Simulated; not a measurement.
# Ag2CdHgAs2S6, a composed functional: a self-consistent calculation at fixed positions

Program: an electronic-structure code (development build), plane waves with its own PAW datasets. The cell is a crystal's, with a point defect. It was generated, and needn't be a real material.

## Input

Lengths are in Å, energies in eV and positions fractional. Keys for the starting density, mixing and convergence are left out.

```yaml
crystal:
  lattice:
    - [-7.859156, 0.007981, 0.005367]
    - [-1.431616, -5.724475, 3.046166]
    - [-1.443264, 5.730703, 3.052384]
  atoms:
    - { symbol: Ag, position: [0.747264, 0.975818, 0.021567] }
    - { symbol: Ag, position: [0.25157, 0.028785, 0.974451] }
    - { symbol: Cd, position: [0.206882, 0.712786, 0.33981] }
    - { symbol: Hg, position: [0.705516, 0.327931, 0.697789] }
    - { symbol: As, position: [0.710786, 0.65839, 0.388889] }
    - { symbol: As, position: [0.21026, 0.374067, 0.671453] }
    - { symbol: S, position: [0.599502, 0.421635, 0.423432] }
    - { symbol: S, position: [0.081138, 0.426209, 0.405618] }
    - { symbol: S, position: [0.028333, 0.182307, 0.759787] }
    - { symbol: S, position: [0.503569, 0.766865, 0.194609] }
    - { symbol: S, position: [0.565225, 0.012039, 0.764498] }
    - { symbol: S, position: [0.054636, 0.758085, 0.02828] }
kpoints:
  mp_grid: { grid: [3, 4, 4], shift: [0.0, 0.0, 0.5] }
magnetization:
  spin_polarized: false
scf:
  occupations: { method: fermi_dirac, width: 0.0247 }
  lower_state_search: "off"
hamiltonian:
  pseudopotentials: { kind: paw }
  xc: { exchange: { b88: 0.75, rpw86: 0.25 }, correlation: pbesol }
basis:
  ecutwfc: 420
```

## Result

- Free energy: -52644.1670 eV per cell, -4387.0139 eV per atom (its zero depends on the PAW datasets)
- Energy extrapolated to zero smearing: -52644.1670 eV per cell
- Valence electrons: 144
- k-points at the start of the run: 24
- Spin: not polarised

Electrons near each atom are the smooth valence density's integral over a sphere (radii in Å: Ag 1.40, Cd 1.40, Hg 1.40, As 1.40, S 1.32). The spheres may overlap, only waves up to 11 Å⁻¹ are summed, and the values aren't ionic charges.

| Atom | Electrons |
|---|---|
| Ag 1 | 17.98 |
| Ag 2 | 17.99 |
| Cd 3 | 18.71 |
| Hg 4 | 18.51 |
| As 5 | 14.32 |
| As 6 | 14.06 |
| S 7 | 5.58 |
| S 8 | 5.32 |
| S 9 | 5.30 |
| S 10 | 5.23 |
| S 11 | 5.40 |
| S 12 | 5.34 |

Long-wave Fourier components of the smooth valence density, as its integral over the cell times exp(-iG·r), in electrons:

| h k l | d, Å | Re | Im |
|---|---|---|---|
| 1 0 0 | 7.107 | -0.13 | -0.22 |
| 0 1 -1 | 5.728 | 2.82 | -2.05 |
| 0 0 1 | 5.384 | 0.90 | 4.18 |
| 1 0 1 | 5.380 | -4.79 | -1.93 |
| 0 1 0 | 5.379 | 3.54 | 3.49 |
| 1 1 0 | 5.370 | 4.08 | -1.13 |
| 1 -1 1 | 4.463 | 5.60 | 1.18 |
| 1 1 -1 | 4.457 | -7.88 | 6.80 |
| 1 -1 0 | 3.675 | -7.78 | -0.78 |
| 1 0 -1 | 3.675 | 7.04 | -0.65 |
| 2 0 1 | 3.671 | -1.64 | 12.8 |
| 2 1 0 | 3.666 | -5.84 | 13.1 |
| 2 0 0 | 3.553 | -57.9 | -37.5 |
| 1 1 1 | 3.371 | -3.43 | -0.40 |

This state isn't known to be the ground state.
